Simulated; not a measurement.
# Mo2S4, r2SCAN: a self-consistent calculation at fixed positions

Program: an electronic-structure code (development build), plane waves with its own PAW datasets. The cell is a known structure type with other elements put in, then strained and with its atoms displaced. It was generated, and needn't be a real material.

## Input

Lengths are in Å, energies in eV and positions fractional. Keys for the starting density, mixing and convergence are left out.

```yaml
crystal:
  lattice:
    - [1.564878, 2.750765, -0.04134]
    - [-1.500556, 2.713629, -0.06266]
    - [0.084047, -0.23671, 12.11199]
  atoms:
    - { symbol: Mo, position: [0.326014, 0.33569, 0.2691] }
    - { symbol: Mo, position: [0.646312, 0.686933, 0.756546] }
    - { symbol: S, position: [0.337553, 0.348547, 0.618162] }
    - { symbol: S, position: [0.673636, 0.675879, 0.126183] }
    - { symbol: S, position: [0.289982, 0.349316, 0.891201] }
    - { symbol: S, position: [0.667982, 0.688771, 0.371658] }
kpoints:
  mp_grid: { grid: [7, 7, 2], shift: [0.0, 0.5, 0.5] }
magnetization:
  spin_polarized: false
scf:
  occupations: { method: fermi_dirac }
  lower_state_search: "off"
hamiltonian:
  pseudopotentials: { kind: paw }
  xc: r2scan
basis:
  ecutwfc: 500
```

## Result

- Free energy: -13562.4492 eV per cell, -2260.4082 eV per atom (its zero depends on the PAW datasets)
- Energy extrapolated to zero smearing: -13562.4383 eV per cell
- Valence electrons: 52
- k-points at the start of the run: 49
- Spin: not polarised

Electrons near each atom are the smooth valence density's integral over a sphere (radii in Å: Mo 1.40, S 1.32). The spheres may overlap, only waves up to 11 Å⁻¹ are summed, and the values aren't ionic charges.

| Atom | Electrons |
|---|---|
| Mo 1 | 13.40 |
| Mo 2 | 12.86 |
| S 3 | 5.42 |
| S 4 | 5.37 |
| S 5 | 5.48 |
| S 6 | 6.07 |

Long-wave Fourier components of the smooth valence density, as its integral over the cell times exp(-iG·r), in electrons:

| h k l | d, Å | Re | Im |
|---|---|---|---|
| 0 0 1 | 12.104 | -0.78 | -0.63 |
| 0 0 2 | 6.052 | -22.1 | 3.70 |
| 0 0 3 | 4.035 | 2.91 | 0.69 |
| 0 0 4 | 3.026 | 4.27 | -4.41 |
| 1 1 0 | 2.730 | -12.1 | 0.10 |
| 1 0 0 | 2.700 | -11.0 | -0.78 |
| 1 1 -1 | 2.686 | -6.91 | -1.78 |
| 0 1 0 | 2.645 | -10.1 | 0.82 |
| 1 1 1 | 2.641 | 6.70 | -0.48 |
| 1 0 -1 | 2.639 | 6.78 | 1.27 |
| 1 0 1 | 2.632 | -5.48 | 0.10 |
| 0 1 -1 | 2.601 | 7.04 | 0.29 |
| 0 1 1 | 2.567 | -6.65 | 1.31 |
| 1 1 -2 | 2.526 | 6.68 | 2.33 |

This state isn't known to be the ground state.
